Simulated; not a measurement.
# Au3In3Sm3, PBE: a self-consistent calculation at fixed positions

Program: an electronic-structure code (development build), plane waves with its own PAW datasets. The cell is strained, with displaced atoms. It was generated, and needn't be a real material.

## Input

Lengths are in Å, energies in eV and positions fractional. Keys for the starting density, mixing and convergence are left out.

```yaml
crystal:
  lattice:
    - [3.885342, 6.792137, 0.038632]
    - [-3.884328, 6.791552, 0.018242]
    - [0.010684, 0.017205, 4.08557]
  atoms:
    - { symbol: Au, position: [0.332691, 0.357391, 0.041267] }
    - { symbol: Au, position: [0.731602, 0.689186, 0.073901] }
    - { symbol: In, position: [0.277563, 0.765366, 0.041387] }
    - { symbol: In, position: [0.763999, 0.001681, 0.021522] }
    - { symbol: In, position: [0.993615, 0.288203, 0.090104] }
    - { symbol: Sm, position: [0.551564, 0.476339, 0.52198] }
    - { symbol: Sm, position: [0.385922, 0.986319, 0.384872] }
    - { symbol: Sm, position: [0.9995, 0.63043, 0.517651] }
    - { symbol: Au, position: [0.975307, 0.077191, 0.466984] }
kpoints:
  mp_grid: { grid: [3, 3, 5], shift: [0.0, 0.0, 0.0] }
magnetization:
  spin_polarized: false
scf:
  occupations: { method: fermi_dirac }
  lower_state_search: "off"
hamiltonian:
  pseudopotentials: { kind: paw }
  xc: pbe
basis:
  ecutwfc: 420
```

## Result

- Free energy: -80964.3769 eV per cell, -8996.0419 eV per atom (its zero depends on the PAW datasets)
- Energy extrapolated to zero smearing: -80963.1889 eV per cell
- Valence electrons: 144
- k-points at the start of the run: 23
- Spin: not polarised

Electrons near each atom are the smooth valence density's integral over a sphere (radii in Å: Au 1.40, In 1.40, Sm 1.40). The spheres may overlap, only waves up to 11 Å⁻¹ are summed, and the values aren't ionic charges.

| Atom | Electrons |
|---|---|
| Au 1 | 17.87 |
| Au 2 | 18.10 |
| In 3 | 11.68 |
| In 4 | 11.57 |
| In 5 | 11.80 |
| Sm 6 | 13.73 |
| Sm 7 | 13.85 |
| Sm 8 | 13.80 |
| Au 9 | 18.10 |

Long-wave Fourier components of the smooth valence density, as its integral over the cell times exp(-iG·r), in electrons:

| h k l | d, Å | Re | Im |
|---|---|---|---|
| 1 1 0 | 6.792 | -0.69 | -2.97 |
| 1 0 0 | 6.745 | 7.23 | 0.69 |
| 0 1 0 | 6.744 | -1.41 | 3.94 |
| 0 0 1 | 4.085 | 9.01 | -26.7 |
| 2 1 0 | 3.912 | 5.23 | -8.10 |
| 1 2 0 | 3.912 | 12.0 | -20.6 |
| 1 -1 0 | 3.885 | 21.5 | 6.53 |
| 1 1 1 | 3.514 | -27.7 | 17.3 |
| 1 0 1 | 3.508 | -11.2 | 1.07 |
| 0 1 -1 | 3.495 | -6.53 | 8.73 |
| 0 1 1 | 3.494 | -7.95 | -5.27 |
| 1 1 -1 | 3.488 | -7.90 | 1.77 |
| 1 0 -1 | 3.481 | -6.65 | 0.75 |
| 2 2 0 | 3.396 | 7.15 | -8.72 |

This state isn't known to be the ground state.
